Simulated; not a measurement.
# Li3Zn2Sn2Se8, r2SCAN: a self-consistent calculation at fixed positions

Program: an electronic-structure code (development build), plane waves with its own PAW datasets. The cell is a crystal's, with a point defect. It was generated, and needn't be a real material.

## Input

Lengths are in Å, energies in eV and positions fractional. Keys for the starting density, mixing and convergence are left out.

```yaml
crystal:
  lattice:
    - [6.662408, -0.097889, 0.172642]
    - [-0.102948, 7.306395, -0.109032]
    - [0.207725, -0.128981, 8.580653]
  atoms:
    - { symbol: Li, position: [0.832112, 0.8116, 0.858186] }
    - { symbol: Li, position: [0.397313, 0.685013, 0.04473] }
    - { symbol: Li, position: [0.832157, 0.360805, 0.585141] }
    - { symbol: Zn, position: [0.437346, 0.66706, 0.628537] }
    - { symbol: Zn, position: [0.862027, 0.304549, 0.129887] }
    - { symbol: Sn, position: [0.835901, 0.872998, 0.36372] }
    - { symbol: Sn, position: [0.364523, 0.197593, 0.875633] }
    - { symbol: Se, position: [0.470115, 0.798993, 0.356005] }
    - { symbol: Se, position: [0.968697, 0.178026, 0.877704] }
    - { symbol: Se, position: [0.50959, 0.34123, 0.616049] }
    - { symbol: Se, position: [0.040301, 0.663909, 0.097488] }
    - { symbol: Se, position: [0.526547, 0.871922, 0.842436] }
    - { symbol: Se, position: [0.987728, 0.204387, 0.370723] }
    - { symbol: Se, position: [0.027199, 0.604578, 0.584843] }
    - { symbol: Se, position: [0.539149, 0.384785, 0.089646] }
kpoints:
  mp_grid: { grid: [3, 3, 2], shift: [0.0, 0.0, 0.5] }
magnetization:
  spin_polarized: false
scf:
  occupations: { method: fermi_dirac }
  lower_state_search: "off"
hamiltonian:
  pseudopotentials: { kind: paw }
  xc: r2scan
basis:
  ecutwfc: 500
```

## Result

- Free energy: -63176.9946 eV per cell, -4211.7996 eV per atom (its zero depends on the PAW datasets)
- Energy extrapolated to zero smearing: -63176.8700 eV per cell
- Valence electrons: 189
- k-points at the start of the run: 9
- Spin: not polarised

Electrons near each atom are the smooth valence density's integral over a sphere (radii in Å: Li 1.40, Zn 1.40, Sn 1.40, Se 1.40). The spheres may overlap, only waves up to 11 Å⁻¹ are summed, and the values aren't ionic charges.

| Atom | Electrons |
|---|---|
| Li 1 | 2.88 |
| Li 2 | 2.92 |
| Li 3 | 3.41 |
| Zn 4 | 11.14 |
| Zn 5 | 11.33 |
| Sn 6 | 12.06 |
| Sn 7 | 12.15 |
| Se 8 | 14.98 |
| Se 9 | 14.99 |
| Se 10 | 15.07 |
| Se 11 | 14.87 |
| Se 12 | 15.20 |
| Se 13 | 15.00 |
| Se 14 | 14.88 |
| Se 15 | 15.08 |

Long-wave Fourier components of the smooth valence density, as its integral over the cell times exp(-iG·r), in electrons:

| h k l | d, Å | Re | Im |
|---|---|---|---|
| 0 0 1 | 8.570 | 2.82 | 3.25 |
| 0 1 0 | 7.302 | -11.5 | -4.15 |
| 1 0 0 | 6.654 | -4.35 | 10.2 |
| 0 1 -1 | 5.639 | -1.94 | -20.9 |
| 0 1 1 | 5.480 | 10.7 | -19.1 |
| 1 0 1 | 5.386 | 13.7 | -24.1 |
| 1 0 -1 | 5.134 | -14.3 | 22.9 |
| 1 -1 0 | 4.987 | -8.11 | 19.0 |
| 1 1 0 | 4.852 | 9.28 | -6.76 |
| 1 -1 1 | 4.421 | 1.59 | -10.7 |
| 0 0 2 | 4.285 | 9.35 | 2.12 |
| 1 1 1 | 4.253 | -4.68 | -12.4 |
| 1 -1 -1 | 4.208 | -7.79 | -16.7 |
| 1 1 -1 | 4.192 | 4.14 | 12.7 |

This state isn't known to be the ground state.
